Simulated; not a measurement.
# Rb2F8Au2, r2SCAN: a self-consistent calculation at fixed positions

Program: an electronic-structure code (development build), plane waves with its own PAW datasets. The cell is a known structure type with other elements put in, at an estimated volume, with no exact symmetry. It was generated, and needn't be a real material.

## Input

Lengths are in Å, energies in eV and positions fractional. Keys for the starting density, mixing and convergence are left out.

```yaml
crystal:
  lattice:
    - [-0.17566638, 5.89862145, 0.00464942]
    - [6.04707674, -0.17566638, 0.11842759]
    - [2.82216397, 2.85702067, -5.69261709]
  atoms:
    - { symbol: Rb, position: [0.250938, 0.263124, 0.486673] }
    - { symbol: Rb, position: [0.742151, 0.742078, 0.519146] }
    - { symbol: F, position: [0.768905, 0.286566, 0.749813] }
    - { symbol: F, position: [0.275554, 0.484816, 0.761486] }
    - { symbol: F, position: [0.383082, 0.901543, 0.811552] }
    - { symbol: F, position: [0.972883, 0.777145, 0.797317] }
    - { symbol: F, position: [0.705986, 0.550755, 0.24197] }
    - { symbol: F, position: [0.203802, 0.746079, 0.236367] }
    - { symbol: F, position: [0.068977, 0.22669, 0.204049] }
    - { symbol: F, position: [0.543335, 0.020337, 0.238202] }
    - { symbol: Au, position: [0.478982, 0.99955, 0.040134] }
    - { symbol: Au, position: [0.023719, 0.506678, 0.972417] }
kpoints:
  mp_grid: { grid: [4, 4, 3], shift: [0.5, 0.5, 0.5] }
magnetization:
  spin_polarized: false
scf:
  occupations: { method: fermi_dirac, width: 0.0395 }
  lower_state_search: "off"
hamiltonian:
  pseudopotentials: { kind: paw }
  xc: r2scan
basis:
  ecutwfc: 500
```

## Result

- Free energy: -39355.9698 eV per cell, -3279.6641 eV per atom (its zero depends on the PAW datasets)
- Energy extrapolated to zero smearing: -39355.9698 eV per cell
- Valence electrons: 112
- k-points at the start of the run: 24
- Spin: not polarised

Electrons near each atom are the smooth valence density's integral over a sphere (radii in Å: Rb 1.40, F 0.96, Au 1.40). The spheres may overlap, only waves up to 11 Å⁻¹ are summed, and the values aren't ionic charges.

| Atom | Electrons |
|---|---|
| Rb 1 | 7.50 |
| Rb 2 | 7.51 |
| F 3 | 6.69 |
| F 4 | 6.97 |
| F 5 | 6.69 |
| F 6 | 6.85 |
| F 7 | 6.68 |
| F 8 | 6.82 |
| F 9 | 6.73 |
| F 10 | 7.08 |
| Au 11 | 19.14 |
| Au 12 | 19.01 |

Long-wave Fourier components of the smooth valence density, as its integral over the cell times exp(-iG·r), in electrons:

| h k l | d, Å | Re | Im |
|---|---|---|---|
| 0 0 1 | 5.751 | 25.9 | -1.43 |
| 0 1 0 | 5.433 | -1.40 | 5.24 |
| 0 1 1 | 5.260 | 0.32 | -6.67 |
| 1 0 0 | 5.250 | 0.65 | -8.46 |
| 1 0 1 | 5.236 | 2.51 | 1.36 |
| 1 -1 0 | 4.346 | -31.0 | -1.89 |
| 1 1 1 | 4.097 | -29.5 | 6.73 |
| 1 -1 1 | 3.511 | -36.9 | -2.86 |
| 1 -1 -1 | 3.425 | -35.2 | 0.88 |
| 1 1 0 | 3.384 | -31.6 | -2.94 |
| 0 1 -1 | 3.296 | 4.50 | 10.1 |
| 1 1 2 | 3.292 | -39.6 | 4.86 |
| 1 0 -1 | 3.218 | 0.73 | -12.3 |
| 1 0 2 | 3.208 | 3.28 | 6.88 |

This state isn't known to be the ground state.
